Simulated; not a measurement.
# Ni2F4, PBE +U: a self-consistent calculation at fixed positions

Program: an electronic-structure code (development build), plane waves with its own PAW datasets. The cell is a known structure type with other elements put in, at an estimated volume. It was generated, and needn't be a real material.

## Input

Lengths are in Å, energies in eV and positions fractional. Keys for the starting density, mixing and convergence are left out.

```yaml
crystal:
  lattice:
    - [4.65145242, 0.0, 0.0]
    - [0.0, 4.65145242, 0.0]
    - [0.0, 0.0, 3.05764005]
  atoms:
    - { symbol: Ni, position: [0.0, 0.0, 0.0], spin: 2.0 }
    - { symbol: Ni, position: [0.5, 0.5, 0.5], spin: 2.0 }
    - { symbol: F, position: [0.304, 0.304, 0.0] }
    - { symbol: F, position: [0.696, 0.696, 0.0] }
    - { symbol: F, position: [0.804, 0.196, 0.5] }
    - { symbol: F, position: [0.196, 0.804, 0.5] }
kpoints:
  mp_grid: { grid: [4, 4, 6], shift: [0.5, 0.5, 0.5] }
magnetization:
  spin_polarized: true
scf:
  occupations: { method: gaussian, width: 0.0506 }
  lower_state_search: full
hamiltonian:
  pseudopotentials: { kind: paw }
  xc: pbe
  hubbard:
    projectors: all-electron-ortho-atomic
    sites: [{ species: Ni, l: d, u_eff: 2.85 }]
basis:
  ecutwfc: 420
```

## Result

- Free energy: -14911.2132 eV per cell, -2485.2022 eV per atom (its zero depends on the PAW datasets)
- Energy extrapolated to zero smearing: -14911.2132 eV per cell
- Valence electrons: 64
- k-points at the start of the run: 48 (the crystal's symmetry wasn't imposed)
- Spin: collinear
- Total spin moment of the cell: about 0.0 μB

Electrons near each atom are the smooth valence density's integral over a sphere (radii in Å: Ni 1.38, F 0.96). The spheres may overlap, only waves up to 11 Å⁻¹ are summed, and the values aren't ionic charges. The spin moments are the program's own, from other spheres that don't overlap.

| Atom | Electrons | Spin moment, μB |
|---|---|---|
| Ni 1 | 17.63 | -1.69 |
| Ni 2 | 17.63 | 1.69 |
| F 3 | 6.74 | 0.04 |
| F 4 | 6.74 | 0.04 |
| F 5 | 6.74 | -0.04 |
| F 6 | 6.74 | -0.04 |

Long-wave Fourier components of the smooth valence density, as its integral over the cell times exp(-iG·r), in electrons:

| h k l | d, Å | Re | Im |
|---|---|---|---|
| 1 1 0 | 3.289 | 30.3 | 0.00 |
| 1 -1 0 | 3.289 | 30.3 | 0.00 |
| 0 1 1 | 2.555 | 18.2 | 0.00 |
| 0 1 -1 | 2.555 | 18.2 | 0.00 |
| 1 0 1 | 2.555 | 18.2 | 0.00 |
| 1 0 -1 | 2.555 | 18.2 | 0.00 |
| 0 2 0 | 2.326 | 9.11 | 0.00 |
| 2 0 0 | 2.326 | 9.11 | 0.00 |
| 1 1 1 | 2.239 | -15.9 | 0.00 |
| 1 1 -1 | 2.239 | -15.9 | 0.00 |
| 1 -1 1 | 2.239 | 15.9 | 0.00 |
| 1 -1 -1 | 2.239 | 15.9 | 0.00 |
| 1 2 0 | 2.080 | 9.85 | 0.00 |
| 1 -2 0 | 2.080 | -9.85 | 0.00 |

This state isn't known to be the ground state.
